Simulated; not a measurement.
# COGeH6, PBE: a self-consistent calculation at fixed positions

Program: an electronic-structure code (development build), plane waves with its own PAW datasets. The system is an isolated atom, molecule or cluster in a periodic box.

## Input

Lengths are in Å, energies in eV and positions fractional. Keys for the starting density, mixing and convergence are left out.

```yaml
crystal:
  lattice:
    - [13.740044, 0.0, 0.0]
    - [0.0, 15.024477, 0.0]
    - [0.0, 0.0, 15.404461]
  atoms:
    - { symbol: C, position: [0.514763629, 0.572882151, 0.423472369] }
    - { symbol: O, position: [0.581947795, 0.522430687, 0.473477211] }
    - { symbol: Ge, position: [0.506942378, 0.455821942, 0.552618086] }
    - { symbol: H, position: [0.46331486, 0.529960376, 0.386936994] }
    - { symbol: H, position: [0.47310762, 0.617686806, 0.460411916] }
    - { symbol: H, position: [0.557329622, 0.610417625, 0.372882617] }
    - { symbol: H, position: [0.418052205, 0.4193931, 0.510124701] }
    - { symbol: H, position: [0.572429592, 0.382313194, 0.587704608] }
    - { symbol: H, position: [0.475863758, 0.517036407, 0.627117383] }
kpoints:
  mp_grid: { grid: [1, 1, 1], shift: [0.0, 0.0, 0.0] }
magnetization:
  spin_polarized: false
scf:
  occupations: { method: fermi_dirac }
  lower_state_search: "off"
hamiltonian:
  pseudopotentials: { kind: paw }
  xc: pbe
basis:
  ecutwfc: 420
```

## Result

- Free energy: -5207.7460 eV per cell, -578.6384 eV per atom (its zero depends on the PAW datasets)
- Energy extrapolated to zero smearing: -5207.7460 eV per cell
- Valence electrons: 30
- k-points at the start of the run: 1
- Spin: not polarised

Electrons near each atom are the smooth valence density's integral over a sphere (radii in Å: C 1.06, O 0.95, Ge 1.40, H 0.66). The spheres may overlap, only waves up to 11 Å⁻¹ are summed, and the values aren't ionic charges.

| Atom | Electrons |
|---|---|
| C 1 | 4.75 |
| O 2 | 5.79 |
| Ge 3 | 13.68 |
| H 4 | 0.87 |
| H 5 | 0.94 |
| H 6 | 0.84 |
| H 7 | 0.72 |
| H 8 | 0.69 |
| H 9 | 0.69 |

Long-wave Fourier components of the smooth valence density, as its integral over the cell times exp(-iG·r), in electrons:

| h k l | d, Å | Re | Im |
|---|---|---|---|
| 0 0 1 | 15.405 | -27.2 | 1.34 |
| 0 1 0 | 15.024 | -27.6 | -0.74 |
| 1 0 0 | 13.740 | -28.2 | 3.75 |
| 0 1 1 | 10.756 | 28.2 | -0.51 |
| 0 1 -1 | 10.756 | 22.0 | 2.33 |
| 1 0 1 | 10.254 | 26.0 | -4.96 |
| 1 0 -1 | 10.254 | 25.1 | -2.07 |
| 1 1 0 | 10.139 | 25.5 | -2.75 |
| 1 -1 0 | 10.139 | 26.3 | -4.28 |
| 1 1 1 | 8.469 | -26.5 | 4.36 |
| 1 1 -1 | 8.469 | -19.8 | 0.45 |
| 1 -1 1 | 8.469 | -21.4 | 5.38 |
| 1 -1 -1 | 8.469 | -26.4 | 3.16 |
| 0 0 2 | 7.702 | 20.1 | -2.65 |

This state isn't known to be the ground state.
